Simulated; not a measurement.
# Au4Sn4, PBE: a self-consistent calculation at fixed positions

Program: an electronic-structure code (development build), plane waves with its own PAW datasets. The cell is a known structure type with other elements put in, at an estimated volume. It was generated, and needn't be a real material.

## Input

Lengths are in Å, energies in eV and positions fractional. Keys for the starting density, mixing and convergence are left out.

```yaml
crystal:
  lattice:
    - [5.453135, 0.0, 0.0]
    - [0.0, 5.453135, 0.0]
    - [0.0, 0.0, 5.453135]
  atoms:
    - { symbol: Au, position: [0.15, 0.15, 0.15] }
    - { symbol: Au, position: [0.35, 0.85, 0.65] }
    - { symbol: Au, position: [0.65, 0.35, 0.85] }
    - { symbol: Au, position: [0.85, 0.65, 0.35] }
    - { symbol: Sn, position: [0.844, 0.844, 0.844] }
    - { symbol: Sn, position: [0.656, 0.156, 0.344] }
    - { symbol: Sn, position: [0.344, 0.656, 0.156] }
    - { symbol: Sn, position: [0.156, 0.344, 0.656] }
kpoints:
  mp_grid: { grid: [4, 4, 4], shift: [0.0, 0.0, 0.0] }
magnetization:
  spin_polarized: false
scf:
  occupations: { method: fermi_dirac, width: 0.0467 }
  lower_state_search: "off"
hamiltonian:
  pseudopotentials: { kind: paw }
  xc: pbe
basis:
  ecutwfc: 420
```

## Result

- Free energy: -76693.4179 eV per cell, -9586.6772 eV per atom (its zero depends on the PAW datasets)
- Energy extrapolated to zero smearing: -76693.4036 eV per cell
- Valence electrons: 132
- k-points at the start of the run: 11
- Spin: not polarised

Electrons near each atom are the smooth valence density's integral over a sphere (radii in Å: Au 1.40, Sn 1.40). The spheres may overlap, only waves up to 11 Å⁻¹ are summed, and the values aren't ionic charges.

| Atom | Electrons |
|---|---|
| Au 1 | 17.89 |
| Au 2 | 17.89 |
| Au 3 | 17.89 |
| Au 4 | 17.89 |
| Sn 5 | 12.26 |
| Sn 6 | 12.26 |
| Sn 7 | 12.26 |
| Sn 8 | 12.26 |

Long-wave Fourier components of the smooth valence density, as the integral over the cell of the density times exp(-iG·r), in electrons:

| h k l | d, Å | Re | Im |
|---|---|---|---|
| 0 1 1 | 3.856 | 0.00 | -8.65 |
| 0 1 -1 | 3.856 | 0.00 | -8.65 |
| 1 0 1 | 3.856 | 0.00 | -8.65 |
| 1 0 -1 | 3.856 | 0.00 | 8.65 |
| 1 1 0 | 3.856 | 0.00 | -8.65 |
| 1 -1 0 | 3.856 | 0.00 | -8.65 |
| 1 1 1 | 3.148 | 15.8 | 6.48 |
| 1 1 -1 | 3.148 | 15.8 | -6.48 |
| 1 -1 1 | 3.148 | 15.8 | -6.48 |
| 1 -1 -1 | 3.148 | 15.8 | 6.48 |
| 0 0 2 | 2.727 | -24.5 | 0.00 |
| 0 2 0 | 2.727 | -24.5 | 0.00 |
| 2 0 0 | 2.727 | -24.5 | 0.00 |
| 0 1 2 | 2.439 | 0.00 | -7.28 |

This state isn't known to be the ground state.
